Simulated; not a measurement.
# OV, B3LYP: a self-consistent calculation at fixed positions

Program: an electronic-structure code (development build), plane waves with its own PAW datasets. The cell matches entry 1539156 of the Crystallography Open Database, at 1.045 times its volume per atom.

## Input

Lengths are in Å, energies in eV and positions fractional. Keys for the starting density, mixing and convergence are left out.

```yaml
crystal:
  lattice:
    - [0.0, 2.063857, 2.063857]
    - [2.063857, 0.0, 2.063857]
    - [2.063857, 2.063857, 0.0]
  atoms:
    - { symbol: O, position: [0.0, 0.0, 0.0] }
    - { symbol: V, position: [0.5, 0.5, 0.5] }
kpoints:
  mp_grid: { grid: [5, 5, 5], shift: [0, 0, 0] }
magnetization:
  spin_polarized: false
scf:
  occupations: { method: gaussian, width: 0.0449 }
hamiltonian:
  pseudopotentials: { kind: paw }
  xc: b3lyp
basis:
  ecutwfc: 420
```

## Result

The hybrid ran on the mesh above. Its free energy and density were then corrected to a 7×7×7 mesh, by adding the change that a BLYP run showed between the two meshes.

- Free energy: -3486.9236 eV per cell, -1743.4618 eV per atom (its zero depends on the PAW datasets)
- Valence electrons: 19
- k-points at the start of the run: 10
- Spin: not polarised

Electrons near each atom are the smooth valence density's integral over a sphere (radii in Å: O 0.95, V 1.40). The spheres may overlap, only waves up to 11 Å⁻¹ are summed, and the values aren't ionic charges.

| Atom | Electrons |
|---|---|
| O 1 | 5.90 |
| V 2 | 12.88 |

Long-wave Fourier components of the smooth valence density, as its integral over the cell times exp(-iG·r), in electrons:

| h k l | d, Å | Re | Im |
|---|---|---|---|
| 0 0 1 | 2.383 | -3.20 | 0.00 |
| 0 1 0 | 2.383 | -3.20 | 0.00 |
| 1 0 0 | 2.383 | -3.20 | 0.00 |
| 1 1 1 | 2.383 | -3.20 | 0.00 |
| 0 1 1 | 2.064 | 9.13 | 0.00 |
| 1 0 1 | 2.064 | 9.13 | 0.00 |
| 1 1 0 | 2.064 | 9.13 | 0.00 |
| 0 1 -1 | 1.459 | 5.30 | 0.00 |
| 1 0 -1 | 1.459 | 5.30 | 0.00 |
| 1 1 2 | 1.459 | 5.30 | 0.00 |
| 1 2 1 | 1.459 | 5.30 | 0.00 |
| 1 -1 0 | 1.459 | 5.30 | 0.00 |
| 2 1 1 | 1.459 | 5.30 | 0.00 |
| 0 1 2 | 1.245 | -1.35 | 0.00 |

A later search on this cell and these settings reached a state 72 meV per atom lower, so the state above isn't the ground state.
